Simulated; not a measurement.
# Zn2Cr4S7Se, r2SCAN: a self-consistent calculation at fixed positions

Program: an electronic-structure code (development build), plane waves with its own PAW datasets. The cell is a crystal's, with a point defect. It was generated, and needn't be a real material.

## Input

Lengths are in Å, energies in eV and positions fractional. Keys for the starting density, mixing and convergence are left out.

```yaml
crystal:
  lattice:
    - [-0.045268, 5.007724, 4.884594]
    - [4.795107, 0.039913, 4.799413]
    - [4.833578, 4.961014, 0.001442]
  atoms:
    - { symbol: Zn, position: [0.011624, 0.002708, 0.992718] }
    - { symbol: Zn, position: [0.257028, 0.241536, 0.250856] }
    - { symbol: Cr, position: [0.621842, 0.625741, 0.639974] }
    - { symbol: Cr, position: [0.121382, 0.636943, 0.615682] }
    - { symbol: Cr, position: [0.632643, 0.616691, 0.120399] }
    - { symbol: Cr, position: [0.638158, 0.123175, 0.624644] }
    - { symbol: S, position: [0.400241, 0.390603, 0.385201] }
    - { symbol: S, position: [0.395138, 0.871013, 0.876847] }
    - { symbol: S, position: [0.36637, 0.40156, 0.843784] }
    - { symbol: Se, position: [0.864942, 0.411645, 0.860606] }
    - { symbol: S, position: [0.832729, 0.385589, 0.393731] }
    - { symbol: S, position: [0.874889, 0.862062, 0.860534] }
    - { symbol: S, position: [0.371207, 0.846836, 0.392419] }
    - { symbol: S, position: [0.862437, 0.867379, 0.390277] }
kpoints:
  mp_grid: { grid: [3, 3, 3], shift: [0.5, 0.0, 0.5] }
magnetization:
  spin_polarized: false
scf:
  occupations: { method: fermi_dirac }
  lower_state_search: "off"
hamiltonian:
  pseudopotentials: { kind: paw }
  xc: r2scan
basis:
  ecutwfc: 500
```

## Result

- Free energy: -32007.0001 eV per cell, -2286.2143 eV per atom (its zero depends on the PAW datasets)
- Energy extrapolated to zero smearing: -32006.7210 eV per cell
- Valence electrons: 138
- k-points at the start of the run: 14
- Spin: not polarised

Electrons near each atom are the smooth valence density's integral over a sphere (radii in Å: Zn 1.40, Cr 1.40, S 1.32, Se 1.40). The spheres may overlap, only waves up to 11 Å⁻¹ are summed, and the values aren't ionic charges.

| Atom | Electrons |
|---|---|
| Zn 1 | 11.78 |
| Zn 2 | 11.50 |
| Cr 3 | 13.69 |
| Cr 4 | 13.85 |
| Cr 5 | 13.80 |
| Cr 6 | 13.66 |
| S 7 | 5.58 |
| S 8 | 5.57 |
| S 9 | 5.52 |
| Se 10 | 15.54 |
| S 11 | 5.56 |
| S 12 | 5.57 |
| S 13 | 5.57 |
| S 14 | 5.54 |

Long-wave Fourier components of the smooth valence density, as its integral over the cell times exp(-iG·r), in electrons:

| h k l | d, Å | Re | Im |
|---|---|---|---|
| 1 0 0 | 5.703 | -1.97 | 16.1 |
| 0 0 1 | 5.632 | -2.76 | 17.4 |
| 1 1 1 | 5.632 | -3.40 | -17.6 |
| 0 1 0 | 5.571 | -16.6 | 4.97 |
| 1 0 1 | 4.964 | -2.61 | 9.43 |
| 1 1 0 | 4.840 | 1.39 | -10.1 |
| 0 1 1 | 4.836 | -3.43 | -9.43 |
| 2 1 1 | 3.496 | 27.2 | -1.17 |
| 1 -1 0 | 3.466 | 10.0 | -5.37 |
| 1 1 2 | 3.462 | 27.2 | 0.38 |
| 1 0 -1 | 3.451 | 26.7 | -1.41 |
| 0 1 -1 | 3.435 | 10.1 | 2.84 |
| 1 2 1 | 3.392 | 10.2 | 4.53 |
| 2 0 1 | 3.000 | 14.9 | 24.3 |

This state isn't known to be the ground state.
